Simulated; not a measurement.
# CBa, a composed functional: a self-consistent calculation at fixed positions

Program: an electronic-structure code (development build), plane waves with its own PAW datasets. The system is an isolated atom, molecule or cluster in a periodic box.

## Input

Lengths are in Å, energies in eV and positions fractional. Keys for the starting density, mixing and convergence are left out.

```yaml
crystal:
  lattice:
    - [13.14288, 0.0, 0.0]
    - [0.0, 13.14288, 0.0]
    - [0.0, 0.0, 13.14288]
  atoms:
    - { symbol: C, position: [0.5, 0.5, 0.409868749], spin: 0.5 }
    - { symbol: Ba, position: [0.5, 0.5, 0.590131251], spin: 0.5 }
kpoints:
  mp_grid: { grid: [1, 1, 1], shift: [0, 0, 0] }
magnetization:
  spin_polarized: true
scf:
  occupations: { method: gaussian, width: 0.0571 }
hamiltonian:
  pseudopotentials: { kind: paw }
  xc: { preset: r2scan0, exx: 0.16 }
basis:
  ecutwfc: 500
total_charge: -1
```

## Result

- Free energy: -6211.4595 eV per cell, -3105.7297 eV per atom (its zero depends on the PAW datasets)
- Valence electrons: 15
- k-points at the start of the run: 1
- Spin: collinear
- Total spin moment of the cell: about 3.0 μB

Electrons near each atom are the smooth valence density's integral over a sphere (radii in Å: C 1.06, Ba 1.40). The spheres may overlap, only waves up to 11 Å⁻¹ are summed, and the values aren't ionic charges. The spin moments are the program's own, from other spheres that don't overlap.

| Atom | Electrons | Spin moment, μB |
|---|---|---|
| C 1 | 3.24 | 1.79 |
| Ba 2 | 7.37 | 0.09 |

Long-wave Fourier components of the smooth valence density, as its integral over the cell times exp(-iG·r), in electrons:

| h k l | d, Å | Re | Im |
|---|---|---|---|
| 0 0 1 | 13.143 | -11.4 | 3.09 |
| 0 1 0 | 13.143 | -13.6 | 0.00 |
| 1 0 0 | 13.143 | -13.6 | 0.00 |
| 0 1 1 | 9.293 | 10.6 | -2.56 |
| 0 1 -1 | 9.293 | 10.6 | 2.56 |
| 1 0 1 | 9.293 | 10.6 | -2.56 |
| 1 0 -1 | 9.293 | 10.6 | 2.56 |
| 1 1 0 | 9.293 | 12.6 | 0.00 |
| 1 -1 0 | 9.293 | 12.6 | 0.00 |
| 1 1 1 | 7.588 | -9.95 | 2.20 |
| 1 1 -1 | 7.588 | -9.95 | -2.20 |
| 1 -1 1 | 7.588 | -9.95 | 2.20 |
| 1 -1 -1 | 7.588 | -9.95 | -2.20 |
| 0 0 2 | 6.571 | 4.57 | -3.35 |

This state isn't known to be the ground state.
